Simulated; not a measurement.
# BaCoO3, PBE0: a self-consistent calculation at fixed positions

Program: an electronic-structure code (development build), plane waves with its own PAW datasets. The cell is a known structure type with other elements put in, at an estimated volume. It was generated, and needn't be a real material.

## Input

Lengths are in Å, energies in eV and positions fractional. Keys for the starting density, mixing and convergence are left out.

```yaml
crystal:
  lattice:
    - [-3.91623167, 0.0, 0.0]
    - [0.0, -2.78209434, 2.78847408]
    - [0.0, 2.78209434, 2.78847408]
  atoms:
    - { symbol: Ba, position: [0.0, 0.0, 0.0] }
    - { symbol: Co, position: [0.5, 0.51, 0.51], spin: 3.0 }
    - { symbol: O, position: [0.0, 0.49, 0.49] }
    - { symbol: O, position: [0.5, 0.984, 0.49] }
    - { symbol: O, position: [0.5, 0.49, 0.984] }
kpoints:
  mp_grid: { grid: [5, 5, 5], shift: [0, 0, 0] }
magnetization:
  spin_polarized: true
scf:
  occupations: { method: fermi_dirac }
hamiltonian:
  pseudopotentials: { kind: paw }
  xc: pbe0
basis:
  ecutwfc: 420
```

## Result

- Free energy: -12779.9287 eV per cell, -2555.9857 eV per atom (its zero depends on the PAW datasets)
- Energy extrapolated to zero smearing: -12779.9265 eV per cell
- Valence electrons: 45
- k-points at the start of the run: 27
- Spin: collinear
- Total spin moment of the cell: about 3.0 μB

Electrons near each atom are the smooth valence density's integral over a sphere (radii in Å: Ba 1.40, Co 1.39, O 0.95). The spheres may overlap, only waves up to 11 Å⁻¹ are summed, and the values aren't ionic charges. The spin moments are the program's own, from other spheres that don't overlap.

| Atom | Electrons | Spin moment, μB |
|---|---|---|
| Ba 1 | 7.44 | 0.01 |
| Co 2 | 17.16 | 2.62 |
| O 3 | 5.66 | -0.09 |
| O 4 | 5.68 | 0.13 |
| O 5 | 5.68 | 0.13 |

Long-wave Fourier components of the smooth valence density, as its integral over the cell times exp(-iG·r), in electrons:

| h k l | d, Å | Re | Im |
|---|---|---|---|
| 0 0 1 | 3.939 | -13.6 | 0.75 |
| 0 1 0 | 3.939 | -13.6 | 0.75 |
| 1 0 0 | 3.916 | -13.6 | 0.00 |
| 0 1 1 | 2.788 | 10.4 | -2.38 |
| 0 1 -1 | 2.782 | 10.5 | 0.00 |
| 1 0 1 | 2.777 | 10.4 | -1.19 |
| 1 0 -1 | 2.777 | 10.4 | 1.19 |
| 1 1 0 | 2.777 | 10.4 | -1.19 |
| 1 -1 0 | 2.777 | 10.4 | 1.19 |
| 1 1 1 | 2.272 | 1.88 | 2.95 |
| 1 -1 -1 | 2.272 | 1.88 | -2.95 |
| 1 1 -1 | 2.268 | 1.85 | 0.00 |
| 1 -1 1 | 2.268 | 1.85 | 0.00 |
| 0 0 2 | 1.970 | 18.8 | 0.16 |

This state isn't known to be the ground state. A hybrid can settle in a wrong state on a partly filled d or f shell, so these values are doubtful.
